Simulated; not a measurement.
# LuFe2O4, PBE +U: a self-consistent calculation at fixed positions

Program: an electronic-structure code (development build), plane waves with its own PAW datasets. The cell is strained, with displaced atoms. It was generated, and needn't be a real material.

## Input

Lengths are in Å, energies in eV and positions fractional. Keys for the starting density, mixing and convergence are left out.

```yaml
crystal:
  lattice:
    - [3.364962, 0.01894, 0.011947]
    - [-1.666079, 2.924865, -0.03839]
    - [0.018325, -2.047897, 8.424403]
  atoms:
    - { symbol: Lu, position: [0.983907, 0.006145, 0.007685] }
    - { symbol: Fe, position: [0.155845, 0.435511, 0.641067], spin: 4.0 }
    - { symbol: Fe, position: [0.773234, 0.541148, 0.349204], spin: -4.0 }
    - { symbol: O, position: [0.131561, 0.277788, 0.371998] }
    - { symbol: O, position: [0.842916, 0.768414, 0.625116] }
    - { symbol: O, position: [0.305322, 0.583367, 0.895577] }
    - { symbol: O, position: [0.694707, 0.427042, 0.139454] }
kpoints:
  mp_grid: { grid: [6, 6, 2], shift: [0.5, 0.0, 0.5] }
magnetization:
  spin_polarized: true
scf:
  occupations: { method: fermi_dirac }
hamiltonian:
  pseudopotentials: { kind: paw }
  xc: pbe
  hubbard:
    projectors: all-electron-ortho-atomic
    sites: [{ species: Fe, l: d, u_eff: 6.21 }]
basis:
  ecutwfc: 420
```

## Result

- Free energy: -25961.8247 eV per cell, -3708.8321 eV per atom (its zero depends on the PAW datasets)
- Energy extrapolated to zero smearing: -25961.8151 eV per cell
- Valence electrons: 81
- k-points at the start of the run: 36
- Spin: collinear
- Total spin moment of the cell: about -1.0 μB

Electrons near each atom are the smooth valence density's integral over a sphere (radii in Å: Lu 1.40, Fe 1.40, O 0.95). The spheres may overlap, only waves up to 11 Å⁻¹ are summed, and the values aren't ionic charges. The spin moments are the program's own, from other spheres that don't overlap.

| Atom | Electrons | Spin moment, μB |
|---|---|---|
| Lu 1 | 23.26 | -0.01 |
| Fe 2 | 15.78 | 3.25 |
| Fe 3 | 16.18 | -3.67 |
| O 4 | 5.79 | -0.24 |
| O 5 | 5.76 | 0.01 |
| O 6 | 5.78 | 0.00 |
| O 7 | 5.85 | -0.15 |

Long-wave Fourier components of the smooth valence density, as its integral over the cell times exp(-iG·r), in electrons:

| h k l | d, Å | Re | Im |
|---|---|---|---|
| 0 0 1 | 8.401 | 5.33 | -2.56 |
| 0 0 2 | 4.201 | 13.5 | -2.66 |
| 0 1 -1 | 2.921 | 27.7 | -0.56 |
| 1 0 0 | 2.912 | 27.1 | 3.79 |
| 1 -1 0 | 2.880 | 21.2 | 3.97 |
| 1 0 -1 | 2.860 | -10.8 | -2.28 |
| 0 1 0 | 2.844 | -12.0 | -1.93 |
| 1 -1 1 | 2.841 | -7.58 | -1.28 |
| 0 0 3 | 2.800 | 37.0 | 1.59 |
| 0 1 -2 | 2.682 | 23.2 | 3.02 |
| 1 0 1 | 2.654 | 21.5 | 2.49 |
| 1 -1 -1 | 2.621 | 29.2 | 3.81 |
| 1 0 -2 | 2.540 | 17.5 | 3.67 |
| 1 -1 2 | 2.536 | 21.9 | 5.02 |

This state isn't known to be the ground state.
